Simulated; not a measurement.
# Ba2O6MnW, PBE: a self-consistent calculation at fixed positions

Program: an electronic-structure code (development build), plane waves with its own PAW datasets. The cell matches entry 1528638 of the Crystallography Open Database, at 0.974 times its volume per atom. It carries a charge of -1 e.

## Input

Lengths are in Å, energies in eV and positions fractional. Keys for the starting density, mixing and convergence are left out.

```yaml
crystal:
  lattice:
    - [0.0, 4.060378, 4.060378]
    - [4.060378, 0.0, 4.060378]
    - [4.060378, 4.060378, 0.0]
  atoms:
    - { symbol: Ba, position: [0.25, 0.25, 0.25] }
    - { symbol: Ba, position: [0.75, 0.75, 0.75] }
    - { symbol: O, position: [0.75, 0.25, 0.25] }
    - { symbol: O, position: [0.25, 0.75, 0.25] }
    - { symbol: O, position: [0.25, 0.75, 0.75] }
    - { symbol: O, position: [0.75, 0.25, 0.75] }
    - { symbol: O, position: [0.25, 0.25, 0.75] }
    - { symbol: O, position: [0.75, 0.75, 0.25] }
    - { symbol: Mn, position: [0.0, 0.0, 0.0] }
    - { symbol: W, position: [0.5, 0.5, 0.5] }
kpoints:
  mp_grid: { grid: [4, 4, 4], shift: [0.0, 0.0, 0.0] }
magnetization:
  spin_polarized: false
scf:
  occupations: { method: fermi_dirac, width: 0.1019 }
  lower_state_search: "off"
hamiltonian:
  pseudopotentials: { kind: paw }
  xc: pbe
total_charge: -1
basis:
  ecutwfc: 420
```

## Result

- Free energy: -29582.3986 eV per cell, -2958.2399 eV per atom (its zero depends on the PAW datasets)
- Energy extrapolated to zero smearing: -29582.3304 eV per cell
- Valence electrons: 86
- k-points at the start of the run: 8
- Spin: not polarised

Electrons near each atom are the smooth valence density's integral over a sphere (radii in Å: Ba 1.40, O 0.95, Mn 1.40, W 1.40). The spheres may overlap, only waves up to 11 Å⁻¹ are summed, and the values aren't ionic charges.

| Atom | Electrons |
|---|---|
| Ba 1 | 7.47 |
| Ba 2 | 7.47 |
| O 3 | 5.71 |
| O 4 | 5.71 |
| O 5 | 5.71 |
| O 6 | 5.71 |
| O 7 | 5.71 |
| O 8 | 5.71 |
| Mn 9 | 15.07 |
| W 10 | 12.94 |

Long-wave Fourier components of the smooth valence density, as the integral over the cell of the density times exp(-iG·r), in electrons:

| h k l | d, Å | Re | Im |
|---|---|---|---|
| 0 0 1 | 4.689 | 2.34 | 0.00 |
| 0 1 0 | 4.689 | 2.34 | 0.00 |
| 1 0 0 | 4.689 | 2.34 | 0.00 |
| 1 1 1 | 4.689 | 2.34 | 0.00 |
| 0 1 1 | 4.060 | 21.1 | 0.00 |
| 1 0 1 | 4.060 | 21.1 | 0.00 |
| 1 1 0 | 4.060 | 21.1 | 0.00 |
| 0 1 -1 | 2.871 | 14.5 | 0.00 |
| 1 0 -1 | 2.871 | 14.5 | 0.00 |
| 1 1 2 | 2.871 | 14.5 | 0.00 |
| 1 2 1 | 2.871 | 14.5 | 0.00 |
| 1 -1 0 | 2.871 | 14.5 | 0.00 |
| 2 1 1 | 2.871 | 14.5 | 0.00 |
| 1 1 -1 | 2.449 | 3.48 | 0.00 |

This state isn't known to be the ground state. Spin polarisation was switched off, and a magnetic state may lie much lower.
